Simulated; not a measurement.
# Yb4P8Cu4, r2SCAN: a self-consistent calculation at fixed positions

Program: an electronic-structure code (development build), plane waves with its own PAW datasets. The cell is a known structure type with other elements put in, then strained and with its atoms displaced. It was generated, and needn't be a real material.

## Input

Lengths are in Å, energies in eV and positions fractional. Keys for the starting density, mixing and convergence are left out.

```yaml
crystal:
  lattice:
    - [3.685749, 0.00919, 0.000664]
    - [0.047313, 18.961049, -0.041736]
    - [-0.005118, -0.008102, 3.662205]
  atoms:
    - { symbol: Yb, position: [0.232094, 0.110137, 0.74258] }
    - { symbol: Yb, position: [0.25777, 0.622107, 0.689716] }
    - { symbol: Yb, position: [0.7957, 0.884404, 0.307627] }
    - { symbol: Yb, position: [0.752905, 0.375885, 0.26549] }
    - { symbol: P, position: [0.272674, 0.993304, 0.257866] }
    - { symbol: P, position: [0.18526, 0.496405, 0.293934] }
    - { symbol: P, position: [0.733943, 0.995279, 0.820717] }
    - { symbol: P, position: [0.807802, 0.495287, 0.833848] }
    - { symbol: Cu, position: [0.317375, 0.256748, 0.325259] }
    - { symbol: Cu, position: [0.302074, 0.758309, 0.280088] }
    - { symbol: Cu, position: [0.738992, 0.743206, 0.75779] }
    - { symbol: Cu, position: [0.798572, 0.250502, 0.774359] }
    - { symbol: P, position: [0.273305, 0.327647, 0.765388] }
    - { symbol: P, position: [0.245621, 0.834156, 0.742333] }
    - { symbol: P, position: [0.785879, 0.665806, 0.240359] }
    - { symbol: P, position: [0.698804, 0.174808, 0.236287] }
kpoints:
  mp_grid: { grid: [5, 1, 5], shift: [0.0, 0.5, 0.5] }
magnetization:
  spin_polarized: false
scf:
  occupations: { method: methfessel_paxton, width: 0.054 }
  lower_state_search: standard
hamiltonian:
  pseudopotentials: { kind: paw }
  xc: r2scan
basis:
  ecutwfc: 500
```

## Result

- Free energy: -87833.0086 eV per cell, -5489.5630 eV per atom (its zero depends on the PAW datasets)
- Energy extrapolated to zero smearing: -87833.0091 eV per cell
- Valence electrons: 212
- k-points at the start of the run: 13
- Spin: not polarised

Electrons near each atom are the smooth valence density's integral over a sphere (radii in Å: Yb 1.40, P 1.39, Cu 1.40). The spheres may overlap, only waves up to 11 Å⁻¹ are summed, and the values aren't ionic charges.

| Atom | Electrons |
|---|---|
| Yb 1 | 22.13 |
| Yb 2 | 22.23 |
| Yb 3 | 22.31 |
| Yb 4 | 22.24 |
| P 5 | 4.63 |
| P 6 | 4.67 |
| P 7 | 4.63 |
| P 8 | 4.64 |
| Cu 9 | 19.32 |
| Cu 10 | 18.95 |
| Cu 11 | 18.93 |
| Cu 12 | 19.11 |
| P 13 | 5.12 |
| P 14 | 4.89 |
| P 15 | 4.87 |
| P 16 | 4.93 |

Long-wave Fourier components of the smooth valence density, as its integral over the cell times exp(-iG·r), in electrons:

| h k l | d, Å | Re | Im |
|---|---|---|---|
| 0 1 0 | 18.961 | 1.31 | 0.25 |
| 0 2 0 | 9.480 | -57.0 | 3.49 |
| 0 3 0 | 6.320 | 8.59 | 1.01 |
| 0 4 0 | 4.740 | -4.60 | -5.62 |
| 0 5 0 | 3.792 | -9.03 | -3.14 |
| 1 0 0 | 3.686 | -0.51 | 0.77 |
| 0 0 1 | 3.662 | -20.9 | 1.24 |
| 1 1 0 | 3.621 | 5.18 | -3.45 |
| 1 -1 0 | 3.615 | 0.80 | -0.31 |
| 0 1 -1 | 3.599 | 1.18 | -6.27 |
| 0 1 1 | 3.593 | 0.68 | -3.73 |
| 1 2 0 | 3.441 | -47.6 | 0.11 |
| 1 -2 0 | 3.429 | 67.7 | -6.39 |
| 0 2 -1 | 3.421 | -57.0 | -1.11 |

This state isn't known to be the ground state.
